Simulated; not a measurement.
# Cu2Br2, HSE06: a self-consistent calculation at fixed positions

Program: an electronic-structure code (development build), plane waves with its own PAW datasets. The cell is strained, with displaced atoms. It was generated, and needn't be a real material.

## Input

Lengths are in Å, energies in eV and positions fractional. Keys for the starting density, mixing and convergence are left out.

```yaml
crystal:
  lattice:
    - [2.060664, 3.72111, 0.037298]
    - [-1.974842, 3.671561, 0.002859]
    - [0.056493, 0.038033, 6.747343]
  atoms:
    - { symbol: Cu, position: [0.36023, 0.319648, 0.998761] }
    - { symbol: Cu, position: [0.684397, 0.659015, 0.488959] }
    - { symbol: Br, position: [0.312917, 0.325832, 0.397812] }
    - { symbol: Br, position: [0.610618, 0.683339, 0.887141] }
kpoints:
  mp_grid: { grid: [3, 3, 2], shift: [0, 0, 0] }
magnetization:
  spin_polarized: false
scf:
  occupations: { method: gaussian, width: 0.0536 }
hamiltonian:
  pseudopotentials: { kind: paw }
  xc: hse06
basis:
  ecutwfc: 420
```

## Result

The hybrid ran on the mesh above. Its free energy and density were then corrected to a 5×5×3 mesh, by adding the change that a PBE run showed between the two meshes.

- Free energy: -18820.1366 eV per cell, -4705.0341 eV per atom (its zero depends on the PAW datasets)
- Valence electrons: 52
- k-points at the start of the run: 10
- Spin: not polarised

Electrons near each atom are the smooth valence density's integral over a sphere (radii in Å: Cu 1.40, Br 1.40). The spheres may overlap, only waves up to 11 Å⁻¹ are summed, and the values aren't ionic charges.

| Atom | Electrons |
|---|---|
| Cu 1 | 18.35 |
| Cu 2 | 18.41 |
| Br 3 | 6.21 |
| Br 4 | 6.16 |

Long-wave Fourier components of the smooth valence density, as the integral over the cell of the density times exp(-iG·r), in electrons:

| h k l | d, Å | Re | Im |
|---|---|---|---|
| 0 0 1 | 6.746 | -0.20 | -0.78 |
| 1 1 0 | 3.695 | -19.1 | 0.36 |
| 1 0 0 | 3.577 | -20.6 | 1.24 |
| 0 1 0 | 3.506 | -18.1 | -0.91 |
| 0 0 2 | 3.373 | 32.0 | 9.10 |
| 1 1 1 | 3.256 | 5.50 | 23.0 |
| 1 1 -1 | 3.226 | 0.41 | 20.6 |
| 1 0 1 | 3.187 | -6.48 | -21.9 |
| 1 0 -1 | 3.134 | -2.51 | -20.8 |
| 0 1 -1 | 3.123 | 4.37 | -22.2 |
| 0 1 1 | 3.099 | -0.51 | -21.1 |
| 1 1 2 | 2.505 | -11.7 | -1.56 |
| 1 0 2 | 2.479 | -15.3 | -1.33 |
| 1 1 -2 | 2.478 | -15.1 | 3.93 |

This state isn't known to be the ground state.
